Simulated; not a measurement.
# PrB6, PBE: a self-consistent calculation at fixed positions

Program: an electronic-structure code (development build), plane waves with its own PAW datasets. The cell is a known structure type with other elements put in, at an estimated volume. It was generated, and needn't be a real material.

## Input

Lengths are in Å, energies in eV and positions fractional. Keys for the starting density, mixing and convergence are left out.

```yaml
crystal:
  lattice:
    - [4.083484, 0.0, 0.0]
    - [0.0, 4.083484, 0.0]
    - [0.0, 0.0, 4.083484]
  atoms:
    - { symbol: Pr, position: [0.5, 0.5, 0.5] }
    - { symbol: B, position: [0.0, 0.0, 0.2963] }
    - { symbol: B, position: [0.0, 0.0, 0.7037] }
    - { symbol: B, position: [0.2963, 0.0, 0.0] }
    - { symbol: B, position: [0.7037, 0.0, 0.0] }
    - { symbol: B, position: [0.0, 0.2963, 0.0] }
    - { symbol: B, position: [0.0, 0.7037, 0.0] }
kpoints:
  mp_grid: { grid: [5, 5, 5], shift: [0.0, 0.0, 0.0] }
magnetization:
  spin_polarized: false
scf:
  occupations: { method: fermi_dirac }
  lower_state_search: "off"
hamiltonian:
  pseudopotentials: { kind: paw }
  xc: pbe
basis:
  ecutwfc: 420
```

## Result

- Free energy: -7873.1486 eV per cell, -1124.7355 eV per atom (its zero depends on the PAW datasets)
- Energy extrapolated to zero smearing: -7872.9528 eV per cell
- Valence electrons: 31
- k-points at the start of the run: 10
- Spin: not polarised

Electrons near each atom are the smooth valence density's integral over a sphere (radii in Å: Pr 1.40, B 1.15). The spheres may overlap, only waves up to 11 Å⁻¹ are summed, and the values aren't ionic charges.

| Atom | Electrons |
|---|---|
| Pr 1 | 10.40 |
| B 2 | 3.74 |
| B 3 | 3.74 |
| B 4 | 3.74 |
| B 5 | 3.74 |
| B 6 | 3.74 |
| B 7 | 3.74 |

Long-wave Fourier components of the smooth valence density, as its integral over the cell times exp(-iG·r), in electrons:

| h k l | d, Å | Re | Im |
|---|---|---|---|
| 0 0 1 | 4.083 | -0.99 | 0.00 |
| 0 1 0 | 4.083 | -0.99 | 0.00 |
| 1 0 0 | 4.083 | -0.99 | 0.00 |
| 0 1 1 | 2.888 | 6.42 | 0.00 |
| 0 1 -1 | 2.888 | 6.42 | 0.00 |
| 1 0 1 | 2.888 | 6.42 | 0.00 |
| 1 0 -1 | 2.888 | 6.42 | 0.00 |
| 1 1 0 | 2.888 | 6.42 | 0.00 |
| 1 -1 0 | 2.888 | 6.42 | 0.00 |
| 1 1 1 | 2.358 | -5.31 | 0.00 |
| 1 1 -1 | 2.358 | -5.31 | 0.00 |
| 1 -1 1 | 2.358 | -5.31 | 0.00 |
| 1 -1 -1 | 2.358 | -5.31 | 0.00 |
| 0 0 2 | 2.042 | 4.01 | 0.00 |

This state isn't known to be the ground state.
